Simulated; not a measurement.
# O6V2Cu2, r2SCAN: a self-consistent calculation at fixed positions

Program: an electronic-structure code (development build), plane waves with its own PAW datasets. The cell matches entry 1526340 of the Crystallography Open Database, at 0.970 times its volume per atom.

## Input

Lengths are in Å, energies in eV and positions fractional. Keys for the starting density, mixing and convergence are left out.

```yaml
crystal:
  lattice:
    - [2.532881, 1.13527886, 4.08881172]
    - [2.35051404, 4.80436936, 0.0]
    - [7.29750981, -1.13527886, -4.08881172]
  atoms:
    - { symbol: O, position: [0.16315, 0.2248, 0.19145] }
    - { symbol: O, position: [0.66315, 0.2248, 0.69145] }
    - { symbol: V, position: [0.03035, 0.9368, 0.17835] }
    - { symbol: V, position: [0.53035, 0.9368, 0.67835] }
    - { symbol: O, position: [0.287, 0.7636, 0.7242] }
    - { symbol: O, position: [0.787, 0.7636, 0.2242] }
    - { symbol: O, position: [0.24035, 0.7679, 0.03305] }
    - { symbol: O, position: [0.74035, 0.7679, 0.53305] }
    - { symbol: Cu, position: [0.2913, 0.429, 0.9301] }
    - { symbol: Cu, position: [0.7913, 0.429, 0.4301] }
kpoints:
  mp_grid: { grid: [4, 4, 3], shift: [0.5, 0.5, 0.5] }
magnetization:
  spin_polarized: true
scf:
  occupations: { method: fermi_dirac, width: 0.0674 }
hamiltonian:
  pseudopotentials: { kind: paw }
  xc: r2scan
basis:
  ecutwfc: 500
```

## Result

- Free energy: -22499.0094 eV per cell, -2249.9009 eV per atom (its zero depends on the PAW datasets)
- Energy extrapolated to zero smearing: -22498.9579 eV per cell
- Valence electrons: 100
- k-points at the start of the run: 24
- Spin: collinear
- Total spin moment of the cell: about 0.0 μB

Electrons near each atom are the smooth valence density's integral over a sphere (radii in Å: O 0.95, V 1.40, Cu 1.40). The spheres may overlap, only waves up to 11 Å⁻¹ are summed, and the values aren't ionic charges. The spin moments are the program's own, from other spheres that don't overlap.

| Atom | Electrons | Spin moment, μB |
|---|---|---|
| O 1 | 5.47 | -0.22 |
| O 2 | 5.47 | -0.22 |
| V 3 | 12.85 | 0.58 |
| V 4 | 12.85 | 0.58 |
| O 5 | 5.57 | -0.19 |
| O 6 | 5.57 | -0.19 |
| O 7 | 5.57 | -0.19 |
| O 8 | 5.57 | -0.19 |
| Cu 9 | 17.93 | -0.32 |
| Cu 10 | 17.93 | -0.32 |

Long-wave Fourier components of the smooth valence density, as the integral over the cell of the density times exp(-iG·r), in electrons:

| h k l | d, Å | Re | Im |
|---|---|---|---|
| 0 1 0 | 4.629 | -7.30 | 4.48 |
| 1 0 -1 | 4.089 | -5.59 | -13.4 |
| 0 0 2 | 4.050 | 0.41 | -5.17 |
| 1 1 1 | 4.049 | -4.57 | 23.6 |
| 1 0 1 | 3.710 | 12.8 | -67.3 |
| 0 1 2 | 3.590 | -12.7 | -42.2 |
| 1 1 -1 | 3.576 | 20.6 | 30.5 |
| 1 -1 -1 | 2.724 | 33.2 | 32.3 |
| 0 1 -2 | 2.695 | -39.8 | 26.2 |
| 1 2 1 | 2.648 | 34.6 | -3.02 |
| 2 1 0 | 2.469 | 29.1 | -13.4 |
| 1 1 3 | 2.456 | -26.1 | -8.54 |
| 1 0 -3 | 2.433 | -36.1 | -7.00 |
| 1 -1 1 | 2.373 | 2.67 | -1.26 |

This state isn't known to be the ground state.
